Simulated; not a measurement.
# NiCr2S4, r2SCAN: a self-consistent calculation at fixed positions

Program: an electronic-structure code (development build), plane waves with its own PAW datasets. The cell is strained, with displaced atoms. It was generated, and needn't be a real material.

## Input

Lengths are in Å, energies in eV and positions fractional. Keys for the starting density, mixing and convergence are left out.

```yaml
crystal:
  lattice:
    - [-0.072498, 3.444009, 0.055842]
    - [6.160794, -0.125918, -0.059124]
    - [-2.955351, 1.691867, -5.287113]
  atoms:
    - { symbol: Ni, position: [0.484499, 0.504453, 0.003448] }
    - { symbol: Cr, position: [0.245611, 0.770522, 0.516267] }
    - { symbol: Cr, position: [0.74354, 0.235, 0.49006] }
    - { symbol: S, position: [0.860738, 0.472974, 0.266859] }
    - { symbol: S, position: [0.140384, 0.521084, 0.740809] }
    - { symbol: S, position: [0.399174, 0.942528, 0.235212] }
    - { symbol: S, position: [0.605475, 0.055348, 0.761491] }
kpoints:
  mp_grid: { grid: [5, 4, 4], shift: [0.0, 0.0, 0.0] }
magnetization:
  spin_polarized: true
scf:
  occupations: { method: tetrahedron }
hamiltonian:
  pseudopotentials: { kind: paw }
  xc: r2scan
basis:
  ecutwfc: 500
```

## Result

- Free energy: -16239.7715 eV per cell, -2319.9674 eV per atom (its zero depends on the PAW datasets)
- Valence electrons: 70
- k-points at the start of the run: 42
- Spin: collinear
- Total spin moment of the cell: about 4.0 μB

Electrons near each atom are the smooth valence density's integral over a sphere (radii in Å: Ni 1.38, Cr 1.40, S 1.32). The spheres may overlap, only waves up to 11 Å⁻¹ are summed, and the values aren't ionic charges. The spin moments are the program's own, from other spheres that don't overlap.

| Atom | Electrons | Spin moment, μB |
|---|---|---|
| Ni 1 | 17.61 | -1.29 |
| Cr 2 | 13.38 | 2.65 |
| Cr 3 | 13.42 | 2.63 |
| S 4 | 5.51 | -0.14 |
| S 5 | 5.53 | -0.14 |
| S 6 | 5.45 | -0.15 |
| S 7 | 5.46 | -0.14 |

Long-wave Fourier components of the smooth valence density, as the integral over the cell of the density times exp(-iG·r), in electrons:

| h k l | d, Å | Re | Im |
|---|---|---|---|
| 0 1 0 | 5.423 | -13.9 | 0.29 |
| 0 0 1 | 5.341 | -7.74 | 0.15 |
| 0 1 -1 | 5.244 | -17.2 | 0.20 |
| 1 0 0 | 3.306 | -15.1 | -1.33 |
| 1 0 1 | 3.244 | -11.9 | -1.16 |
| 0 1 1 | 3.135 | -15.4 | 0.87 |
| 0 2 -1 | 3.076 | 27.2 | -0.89 |
| 1 -1 1 | 3.056 | 27.2 | 2.20 |
| 0 1 -2 | 3.031 | -14.6 | 0.19 |
| 1 1 0 | 2.953 | 26.3 | 1.23 |
| 0 2 0 | 2.711 | 3.34 | 0.07 |
| 1 -1 0 | 2.709 | -11.9 | 0.88 |
| 0 0 2 | 2.670 | 21.5 | -1.12 |
| 0 2 -2 | 2.622 | -11.3 | -0.53 |

This state isn't known to be the ground state.
